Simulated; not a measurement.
# Pb2Ga4O8, PBE: a self-consistent calculation at fixed positions

Program: an electronic-structure code (development build), plane waves with its own PAW datasets. The cell is strained, with displaced atoms. It was generated, and needn't be a real material.

## Input

Lengths are in Å, energies in eV and positions fractional. Keys for the starting density, mixing and convergence are left out.

```yaml
crystal:
  lattice:
    - [2.822352, 0.094037, 4.505119]
    - [0.088117, 8.478091, 0.121466]
    - [-2.500077, 0.03868, 4.505699]
  atoms:
    - { symbol: Pb, position: [0.05776, 0.235727, 0.982106] }
    - { symbol: Pb, position: [0.93848, 0.753182, 0.038064] }
    - { symbol: Ga, position: [0.328665, 0.059423, 0.405086] }
    - { symbol: Ga, position: [0.688117, 0.951603, 0.721769] }
    - { symbol: Ga, position: [0.647871, 0.558141, 0.730119] }
    - { symbol: Ga, position: [0.309089, 0.456901, 0.369837] }
    - { symbol: O, position: [0.361505, 0.066316, 0.008512] }
    - { symbol: O, position: [0.38919, 0.448181, 0.977491] }
    - { symbol: O, position: [0.041402, 0.998817, 0.651932] }
    - { symbol: O, position: [0.031379, 0.518853, 0.647714] }
    - { symbol: O, position: [0.663319, 0.854998, 0.336744] }
    - { symbol: O, position: [0.622158, 0.541671, 0.371865] }
    - { symbol: O, position: [0.646246, 0.727253, 0.820291] }
    - { symbol: O, position: [0.383211, 0.257398, 0.502234] }
kpoints:
  mp_grid: { grid: [4, 2, 4], shift: [0.5, 0.5, 0.5] }
magnetization:
  spin_polarized: false
scf:
  occupations: { method: fermi_dirac }
  lower_state_search: "off"
hamiltonian:
  pseudopotentials: { kind: paw }
  xc: pbe
basis:
  ecutwfc: 420
```

## Result

- Free energy: -43476.9365 eV per cell, -3105.4955 eV per atom (its zero depends on the PAW datasets)
- Energy extrapolated to zero smearing: -43476.9362 eV per cell
- Valence electrons: 128
- k-points at the start of the run: 16
- Spin: not polarised

Electrons near each atom are the smooth valence density's integral over a sphere (radii in Å: Pb 1.40, Ga 1.40, O 0.95). The spheres may overlap, only waves up to 11 Å⁻¹ are summed, and the values aren't ionic charges.

| Atom | Electrons |
|---|---|
| Pb 1 | 11.93 |
| Pb 2 | 12.63 |
| Ga 3 | 13.87 |
| Ga 4 | 12.74 |
| Ga 5 | 14.96 |
| Ga 6 | 14.25 |
| O 7 | 5.71 |
| O 8 | 5.84 |
| O 9 | 5.99 |
| O 10 | 5.93 |
| O 11 | 5.81 |
| O 12 | 5.71 |
| O 13 | 6.00 |
| O 14 | 5.73 |

Long-wave Fourier components of the smooth valence density, as the integral over the cell of the density times exp(-iG·r), in electrons:

| h k l | d, Å | Re | Im |
|---|---|---|---|
| 0 1 0 | 8.474 | -2.37 | 3.05 |
| 1 0 0 | 4.652 | -11.4 | -1.75 |
| 0 0 1 | 4.511 | -4.46 | 11.7 |
| 1 0 1 | 4.504 | -4.12 | 10.7 |
| 0 2 0 | 4.237 | 24.5 | -4.44 |
| 1 1 0 | 4.134 | -27.8 | 0.24 |
| 1 1 1 | 4.025 | 9.85 | -2.60 |
| 1 -1 0 | 4.024 | 38.1 | -0.43 |
| 0 1 -1 | 3.986 | 9.17 | 2.64 |
| 0 1 1 | 3.978 | -6.93 | 5.31 |
| 1 -1 1 | 3.931 | -5.65 | 6.54 |
| 1 2 0 | 3.184 | -23.1 | -5.81 |
| 1 2 1 | 3.131 | -34.6 | 9.41 |
| 0 2 -1 | 3.092 | -30.9 | -8.22 |

This state isn't known to be the ground state.
